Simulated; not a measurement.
# Cu2As2O8, r2SCAN with spin-orbit coupling: a self-consistent calculation at fixed positions

Program: an electronic-structure code (development build), plane waves with its own PAW datasets. The cell is a known structure type with other elements put in, then strained and with its atoms displaced. It was generated, and needn't be a real material.

## Input

Lengths are in Å, energies in eV and positions fractional. Keys for the starting density, mixing and convergence are left out.

```yaml
crystal:
  lattice:
    - [-0.010725, 4.65009, -0.068108]
    - [4.670759, -0.010725, -0.014695]
    - [2.34694, 2.398114, -5.264004]
  atoms:
    - { symbol: Cu, position: [0.495455, 0.501008, 0.998478] }
    - { symbol: Cu, position: [0.246083, 0.750835, 0.49743] }
    - { symbol: As, position: [0.995759, 0.994851, 0.009999] }
    - { symbol: As, position: [0.752276, 0.252197, 0.497459] }
    - { symbol: O, position: [0.231028, 0.295054, 0.837206] }
    - { symbol: O, position: [0.035855, 0.176289, 0.340059] }
    - { symbol: O, position: [0.927869, 0.869658, 0.839747] }
    - { symbol: O, position: [0.613801, 0.482326, 0.335749] }
    - { symbol: O, position: [0.516665, 0.958951, 0.653652] }
    - { symbol: O, position: [0.702485, 0.064875, 0.161072] }
    - { symbol: O, position: [0.821328, 0.378029, 0.660245] }
    - { symbol: O, position: [0.128527, 0.776054, 0.162308] }
kpoints:
  mp_grid: { grid: [4, 4, 4], shift: [0.5, 0.5, 0.0] }
magnetization:
  noncollinear: true
  spin_orbit: true
scf:
  occupations: { method: fermi_dirac }
hamiltonian:
  pseudopotentials: { kind: paw_fr }
  xc: r2scan
basis:
  ecutwfc: 500
```

## Result

- Free energy: -27504.4913 eV per cell, -2292.0409 eV per atom (its zero depends on the PAW datasets)
- Energy extrapolated to zero smearing: -27504.2311 eV per cell
- Valence electrons: 116
- k-points at the start of the run: 32
- Spin: spinor wavefunctions, with every site's spin moment under 0.01 μB

Electrons near each atom are the smooth valence density's integral over a sphere (radii in Å: Cu 1.40, As 1.40, O 0.95). The spheres may overlap, only waves up to 11 Å⁻¹ are summed, and the values aren't ionic charges.

| Atom | Electrons |
|---|---|
| Cu 1 | 17.94 |
| Cu 2 | 17.98 |
| As 3 | 21.00 |
| As 4 | 20.93 |
| O 5 | 6.04 |
| O 6 | 6.20 |
| O 7 | 5.99 |
| O 8 | 6.01 |
| O 9 | 6.10 |
| O 10 | 6.19 |
| O 11 | 6.09 |
| O 12 | 6.21 |

Long-wave Fourier components of the smooth valence density, as its integral over the cell times exp(-iG·r), in electrons:

| h k l | d, Å | Re | Im |
|---|---|---|---|
| 0 0 1 | 5.221 | -0.26 | -1.32 |
| 1 0 1 | 4.294 | 0.84 | -1.89 |
| 0 1 1 | 4.274 | 1.53 | 0.51 |
| 0 1 0 | 4.253 | 1.61 | -0.67 |
| 1 0 0 | 4.201 | 1.63 | 1.13 |
| 1 -1 0 | 3.303 | 0.18 | 0.23 |
| 1 1 1 | 3.287 | -0.07 | -0.06 |
| 1 0 2 | 2.827 | -0.82 | -2.42 |
| 1 1 2 | 2.814 | 48.5 | 1.14 |
| 1 -1 1 | 2.812 | 49.4 | 0.32 |
| 0 1 2 | 2.800 | -1.14 | -0.10 |
| 0 1 -1 | 2.782 | -1.77 | 0.37 |
| 1 -1 -1 | 2.771 | 49.4 | 0.86 |
| 1 1 0 | 2.750 | 48.9 | 1.02 |

A later search on this cell and these settings reached a lower state, so the state above isn't the ground state.
